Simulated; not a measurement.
# As4Se12Ag12, a composed functional: a self-consistent calculation at fixed positions

Program: an electronic-structure code (development build), plane waves with its own PAW datasets. The cell is a crystal's, with a point defect. It was generated, and needn't be a real material. It carries a charge of -2 e.

## Input

Lengths are in Å, energies in eV and positions fractional. Keys for the starting density, mixing and convergence are left out.

```yaml
crystal:
  lattice:
    - [5.646152, 3.284064, 2.924481]
    - [-5.628284, -3.241974, 5.767367]
    - [5.588158, -9.71997, -0.035496]
  atoms:
    - { symbol: As, position: [0.004831, 0.997353, 0.998321] }
    - { symbol: As, position: [0.003341, 0.504734, 0.497019] }
    - { symbol: Se, position: [0.492574, 0.500684, 0.99837] }
    - { symbol: As, position: [0.500158, 0.001698, 0.498077] }
    - { symbol: Ag, position: [0.481787, 0.602898, 0.323946] }
    - { symbol: Ag, position: [0.485901, 0.104894, 0.819941] }
    - { symbol: Ag, position: [0.924461, 0.875747, 0.403481] }
    - { symbol: Ag, position: [0.924193, 0.380707, 0.904016] }
    - { symbol: Ag, position: [0.285551, 0.198662, 0.28154] }
    - { symbol: Ag, position: [0.279881, 0.699067, 0.775771] }
    - { symbol: Ag, position: [0.415092, 0.876916, 0.092347] }
    - { symbol: Ag, position: [0.417536, 0.376964, 0.593916] }
    - { symbol: Ag, position: [0.786846, 0.196492, 0.21957] }
    - { symbol: Ag, position: [0.779212, 0.703459, 0.724171] }
    - { symbol: Ag, position: [0.992345, 0.609639, 0.17926] }
    - { symbol: Ag, position: [0.964864, 0.091675, 0.685291] }
    - { symbol: Se, position: [0.590637, 0.259351, 0.015213] }
    - { symbol: Se, position: [0.584119, 0.75887, 0.517824] }
    - { symbol: Se, position: [0.279398, 0.920576, 0.331774] }
    - { symbol: Se, position: [0.270803, 0.418051, 0.82916] }
    - { symbol: Se, position: [0.241431, 0.429718, 0.154017] }
    - { symbol: Se, position: [0.236889, 0.924063, 0.653074] }
    - { symbol: As, position: [0.773145, 0.915188, 0.166396] }
    - { symbol: Se, position: [0.761611, 0.411404, 0.667307] }
    - { symbol: Se, position: [0.740861, 0.418647, 0.345384] }
    - { symbol: Se, position: [0.745681, 0.926342, 0.841187] }
    - { symbol: Se, position: [0.084584, 0.262281, 0.48677] }
    - { symbol: Se, position: [0.080526, 0.761924, 0.982555] }
kpoints:
  mp_grid: { grid: [3, 3, 2], shift: [0.5, 0.0, 0.0] }
magnetization:
  spin_polarized: false
scf:
  occupations: { method: fermi_dirac }
  lower_state_search: "off"
hamiltonian:
  pseudopotentials: { kind: paw }
  xc: { exchange: slater, correlation: pbe }
total_charge: -2
basis:
  ecutwfc: 420
```

## Result

- Free energy: -171923.5904 eV per cell, -6140.1282 eV per atom (its zero depends on the PAW datasets)
- Energy extrapolated to zero smearing: -171923.4824 eV per cell
- Valence electrons: 482
- k-points at the start of the run: 10
- Spin: not polarised

Electrons near each atom are the smooth valence density's integral over a sphere (radii in Å: As 1.40, Se 1.40, Ag 1.40). The spheres may overlap, only waves up to 11 Å⁻¹ are summed, and the values aren't ionic charges.

| Atom | Electrons |
|---|---|
| As 1 | 14.08 |
| As 2 | 13.98 |
| Se 3 | 15.01 |
| As 4 | 14.03 |
| Ag 5 | 18.04 |
| Ag 6 | 18.03 |
| Ag 7 | 18.02 |
| Ag 8 | 18.06 |
| Ag 9 | 18.05 |
| Ag 10 | 18.07 |
| Ag 11 | 18.05 |
| Ag 12 | 18.09 |
| Ag 13 | 18.09 |
| Ag 14 | 18.09 |
| Ag 15 | 18.02 |
| Ag 16 | 18.08 |
| Se 17 | 15.02 |
| Se 18 | 15.06 |
| Se 19 | 15.12 |
| Se 20 | 15.07 |
| Se 21 | 15.01 |
| Se 22 | 15.03 |
| As 23 | 14.08 |
| Se 24 | 15.03 |
| Se 25 | 15.03 |
| Se 26 | 15.16 |
| Se 27 | 15.05 |
| Se 28 | 15.13 |

Long-wave Fourier components of the smooth valence density, as the integral over the cell of the density times exp(-iG·r), in electrons:

| h k l | d, Å | Re | Im |
|---|---|---|---|
| 0 0 1 | 11.212 | 0.19 | 2.49 |
| 0 1 0 | 7.918 | 0.01 | 1.51 |
| 1 0 0 | 6.524 | -0.65 | -1.67 |
| 1 -1 0 | 6.519 | -0.66 | 0.26 |
| 0 1 -1 | 6.481 | 2.16 | -0.69 |
| 0 1 1 | 6.455 | -3.69 | 1.61 |
| 1 0 -1 | 5.656 | 5.90 | -0.38 |
| 1 -1 -1 | 5.645 | -24.6 | -0.94 |
| 1 -1 1 | 5.627 | -28.8 | 4.60 |
| 1 0 1 | 5.621 | -2.00 | -0.76 |
| 0 0 2 | 5.606 | -21.4 | 2.65 |
| 0 1 -2 | 4.585 | -4.49 | 0.43 |
| 0 1 2 | 4.566 | -1.57 | 0.04 |
| 1 0 -2 | 4.267 | -1.23 | -1.80 |

This state isn't known to be the ground state.
